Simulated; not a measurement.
# MgC2N2S2, PBE: a self-consistent calculation at fixed positions

Program: an electronic-structure code (development build), plane waves with its own PAW datasets. The cell is a known structure type with other elements put in, at an estimated volume. It was generated, and needn't be a real material.

## Input

Lengths are in Å, energies in eV and positions fractional. Keys for the starting density, mixing and convergence are left out.

```yaml
crystal:
  lattice:
    - [0.0, 3.781107, 0.0]
    - [5.370546, -1.890553, 0.0]
    - [1.617075, 0.0, -6.019023]
  atoms:
    - { symbol: Mg, position: [0.0, 0.0, 0.0] }
    - { symbol: C, position: [0.75861, 0.51722, 0.778] }
    - { symbol: C, position: [0.24139, 0.48278, 0.222] }
    - { symbol: "N", position: [0.85963, 0.71926, 0.82342] }
    - { symbol: "N", position: [0.14037, 0.28074, 0.17658] }
    - { symbol: S, position: [0.6103, 0.2206, 0.7332] }
    - { symbol: S, position: [0.3897, 0.7794, 0.2668] }
kpoints:
  mp_grid: { grid: [5, 4, 3], shift: [0.0, 0.5, 0.5] }
magnetization:
  spin_polarized: false
scf:
  occupations: { method: fermi_dirac }
  lower_state_search: "off"
hamiltonian:
  pseudopotentials: { kind: paw }
  xc: pbe
basis:
  ecutwfc: 420
```

## Result

- Free energy: -4999.0978 eV per cell, -714.1568 eV per atom (its zero depends on the PAW datasets)
- Energy extrapolated to zero smearing: -4999.0978 eV per cell
- Valence electrons: 40
- k-points at the start of the run: 30
- Spin: not polarised

Electrons near each atom are the smooth valence density's integral over a sphere (radii in Å: Mg 1.40, C 1.06, N 1.02, S 1.32). The spheres may overlap, only waves up to 11 Å⁻¹ are summed, and the values aren't ionic charges.

| Atom | Electrons |
|---|---|
| Mg 1 | 9.23 |
| C 2 | 4.69 |
| C 3 | 4.69 |
| N 4 | 5.29 |
| N 5 | 5.29 |
| S 6 | 5.63 |
| S 7 | 5.63 |

Long-wave Fourier components of the smooth valence density, as its integral over the cell times exp(-iG·r), in electrons:

| h k l | d, Å | Re | Im |
|---|---|---|---|
| 0 0 1 | 6.019 | 13.0 | 0.00 |
| 0 1 0 | 5.187 | 2.14 | 0.00 |
| 0 1 1 | 4.557 | 6.35 | 0.00 |
| 1 0 0 | 3.553 | 7.67 | 0.00 |
| 1 -1 0 | 3.553 | 7.67 | 0.00 |
| 0 1 -1 | 3.505 | 6.67 | 0.00 |
| 1 0 1 | 3.186 | -3.38 | 0.00 |
| 1 -1 -1 | 3.186 | -3.38 | 0.00 |
| 0 0 2 | 3.010 | -6.10 | 0.00 |
| 0 1 2 | 2.957 | 4.53 | 0.00 |
| 1 0 -1 | 2.947 | 21.3 | 0.00 |
| 1 -1 1 | 2.947 | 21.3 | 0.00 |
| 0 2 1 | 2.644 | 9.74 | 0.00 |
| 0 2 0 | 2.593 | 0.79 | 0.00 |

This state isn't known to be the ground state.
